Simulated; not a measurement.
# LiBa2OsO6, PBE: a self-consistent calculation at fixed positions

Program: an electronic-structure code (development build), plane waves with its own PAW datasets. The cell matches entry 1535156 of the Crystallography Open Database, at 0.971 times its volume per atom.

## Input

Lengths are in Å, energies in eV and positions fractional. Keys for the starting density, mixing and convergence are left out.

```yaml
crystal:
  lattice:
    - [0.0, 4.0121076, 4.0121076]
    - [4.0121076, 0.0, 4.0121076]
    - [4.0121076, 4.0121076, 0.0]
  atoms:
    - { symbol: Li, position: [0.5, 0.5, 0.5] }
    - { symbol: Ba, position: [0.25, 0.25, 0.25] }
    - { symbol: Ba, position: [0.75, 0.75, 0.75] }
    - { symbol: Os, position: [0.0, 0.0, 0.0] }
    - { symbol: O, position: [0.767, 0.233, 0.233] }
    - { symbol: O, position: [0.233, 0.767, 0.233] }
    - { symbol: O, position: [0.233, 0.767, 0.767] }
    - { symbol: O, position: [0.767, 0.233, 0.767] }
    - { symbol: O, position: [0.233, 0.233, 0.767] }
    - { symbol: O, position: [0.767, 0.767, 0.233] }
kpoints:
  mp_grid: { grid: [4, 4, 4], shift: [0.0, 0.0, 0.0] }
magnetization:
  spin_polarized: false
scf:
  occupations: { method: gaussian, width: 0.0202 }
hamiltonian:
  pseudopotentials: { kind: paw }
  xc: pbe
basis:
  ecutwfc: 420
```

## Result

- Free energy: -26898.6160 eV per cell, -2689.8616 eV per atom (its zero depends on the PAW datasets)
- Energy extrapolated to zero smearing: -26898.6155 eV per cell
- Valence electrons: 75
- k-points at the start of the run: 8
- Spin: not polarised

Electrons near each atom are the smooth valence density's integral over a sphere (radii in Å: Li 1.40, Ba 1.40, Os 1.40, O 0.95). The spheres may overlap, only waves up to 11 Å⁻¹ are summed, and the values aren't ionic charges.

| Atom | Electrons |
|---|---|
| Li 1 | 3.14 |
| Ba 2 | 7.41 |
| Ba 3 | 7.41 |
| Os 4 | 16.38 |
| O 5 | 5.72 |
| O 6 | 5.72 |
| O 7 | 5.72 |
| O 8 | 5.72 |
| O 9 | 5.72 |
| O 10 | 5.72 |

Long-wave Fourier components of the smooth valence density, as its integral over the cell times exp(-iG·r), in electrons:

| h k l | d, Å | Re | Im |
|---|---|---|---|
| 0 0 1 | 4.633 | 13.1 | 0.00 |
| 0 1 0 | 4.633 | 13.1 | 0.00 |
| 1 0 0 | 4.633 | 13.1 | 0.00 |
| 1 1 1 | 4.633 | 13.1 | 0.00 |
| 0 1 1 | 4.012 | 13.3 | 0.00 |
| 1 0 1 | 4.012 | 13.3 | 0.00 |
| 1 1 0 | 4.012 | 13.3 | 0.00 |
| 0 1 -1 | 2.837 | 7.97 | 0.00 |
| 1 0 -1 | 2.837 | 7.97 | 0.00 |
| 1 1 2 | 2.837 | 7.97 | 0.00 |
| 1 2 1 | 2.837 | 7.97 | 0.00 |
| 1 -1 0 | 2.837 | 7.97 | 0.00 |
| 2 1 1 | 2.837 | 7.97 | 0.00 |
| 0 1 2 | 2.419 | 4.40 | 0.00 |

This state isn't known to be the ground state.
